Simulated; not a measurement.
# CuZn, r2SCAN +U: a self-consistent calculation at fixed positions

Program: an electronic-structure code (development build), plane waves with its own PAW datasets. The cell matches entry 9008814 of the Crystallography Open Database, at 1.014 times its volume per atom.

## Input

Lengths are in Å, energies in eV and positions fractional. Keys for the starting density, mixing and convergence are left out.

```yaml
crystal:
  lattice:
    - [2.958907, 0.0, 0.0]
    - [0.0, 2.958907, 0.0]
    - [0.0, 0.0, 2.958907]
  atoms:
    - { symbol: Cu, position: [0.0, 0.0, 0.0] }
    - { symbol: Zn, position: [0.5, 0.5, 0.5] }
kpoints:
  mp_grid: { grid: [6, 6, 6], shift: [0.0, 0.0, 0.0] }
magnetization:
  spin_polarized: false
scf:
  occupations: { method: fermi_dirac }
  lower_state_search: "off"
hamiltonian:
  pseudopotentials: { kind: paw }
  xc: r2scan
  hubbard:
    projectors: all-electron-ortho-atomic
    sites: [{ species: Cu, l: d, u_eff: 5.77 }]
basis:
  ecutwfc: 500
```

## Result

- Free energy: -9956.6321 eV per cell, -4978.3160 eV per atom (its zero depends on the PAW datasets)
- Energy extrapolated to zero smearing: -9956.6175 eV per cell
- Valence electrons: 31
- k-points at the start of the run: 20
- Spin: not polarised

Electrons near each atom are the smooth valence density's integral over a sphere (radii in Å: Cu 1.40, Zn 1.40). The spheres may overlap, only waves up to 11 Å⁻¹ are summed, and the values aren't ionic charges.

| Atom | Electrons |
|---|---|
| Cu 1 | 18.85 |
| Zn 2 | 11.63 |

Eigenvalues of the Hubbard occupation matrices (for one spin):

- Cu 1 3d: 0.99 0.99 0.99 0.99 0.99

Long-wave Fourier components of the smooth valence density, as its integral over the cell times exp(-iG·r), in electrons:

| h k l | d, Å | Re | Im |
|---|---|---|---|
| 0 0 1 | 2.959 | 6.16 | 0.00 |
| 0 1 0 | 2.959 | 6.16 | 0.00 |
| 1 0 0 | 2.959 | 6.16 | 0.00 |
| 0 1 1 | 2.092 | 18.4 | 0.00 |
| 0 1 -1 | 2.092 | 18.4 | 0.00 |
| 1 0 1 | 2.092 | 18.4 | 0.00 |
| 1 0 -1 | 2.092 | 18.4 | 0.00 |
| 1 1 0 | 2.092 | 18.4 | 0.00 |
| 1 -1 0 | 2.092 | 18.4 | 0.00 |
| 1 1 1 | 1.708 | 4.39 | 0.00 |
| 1 1 -1 | 1.708 | 4.39 | 0.00 |
| 1 -1 1 | 1.708 | 4.39 | 0.00 |
| 1 -1 -1 | 1.708 | 4.39 | 0.00 |
| 0 0 2 | 1.480 | 13.3 | 0.00 |

This state isn't known to be the ground state.
